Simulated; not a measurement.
# ErGe2, a composed functional: a self-consistent calculation at fixed positions

Program: an electronic-structure code (development build), plane waves with its own PAW datasets. The cell is a known structure type with other elements put in, at an estimated volume. It was generated, and needn't be a real material.

## Input

Lengths are in Å, energies in eV and positions fractional. Keys for the starting density, mixing and convergence are left out.

```yaml
crystal:
  lattice:
    - [4.08842608, 0.0, 0.0]
    - [-2.04421354, 3.54068545, 0.0]
    - [0.0, 0.0, 4.0051666]
  atoms:
    - { symbol: Er, position: [0.0, 0.0, 0.0] }
    - { symbol: Ge, position: [0.3333, 0.6667, 0.5] }
    - { symbol: Ge, position: [0.6666, 0.3333, 0.5] }
kpoints:
  mp_grid: { grid: [5, 5, 5], shift: [0.0, 0.0, 0.5] }
magnetization:
  spin_polarized: false
scf:
  occupations: { method: fermi_dirac }
  lower_state_search: "off"
hamiltonian:
  pseudopotentials: { kind: paw }
  xc: { exchange: slater, correlation: pbe }
basis:
  ecutwfc: 420
```

## Result

- Free energy: -20145.4224 eV per cell, -6715.1408 eV per atom (its zero depends on the PAW datasets)
- Energy extrapolated to zero smearing: -20145.1687 eV per cell
- Valence electrons: 50
- k-points at the start of the run: 27
- Spin: not polarised

Electrons near each atom are the smooth valence density's integral over a sphere (radii in Å: Er 1.40, Ge 1.40). The spheres may overlap, only waves up to 11 Å⁻¹ are summed, and the values aren't ionic charges.

| Atom | Electrons |
|---|---|
| Er 1 | 20.10 |
| Ge 2 | 13.21 |
| Ge 3 | 13.21 |

Long-wave Fourier components of the smooth valence density, as its integral over the cell times exp(-iG·r), in electrons:

| h k l | d, Å | Re | Im |
|---|---|---|---|
| 0 0 1 | 4.005 | -5.18 | 0.00 |
| 0 1 0 | 3.541 | 5.46 | 0.00 |
| 1 0 0 | 3.541 | 5.45 | 0.00 |
| 1 -1 0 | 3.541 | 5.45 | 0.00 |
| 0 1 1 | 2.653 | 22.2 | 0.00 |
| 0 1 -1 | 2.653 | 22.2 | 0.00 |
| 1 0 1 | 2.653 | 22.2 | 0.00 |
| 1 0 -1 | 2.653 | 22.2 | 0.00 |
| 1 -1 1 | 2.653 | 22.2 | 0.00 |
| 1 -1 -1 | 2.653 | 22.2 | 0.00 |
| 1 1 0 | 2.044 | 25.3 | 0.00 |
| 1 -2 0 | 2.044 | 25.3 | 0.00 |
| 2 -1 0 | 2.044 | 25.3 | 0.01 |
| 0 0 2 | 2.003 | 24.8 | 0.00 |

This state isn't known to be the ground state.
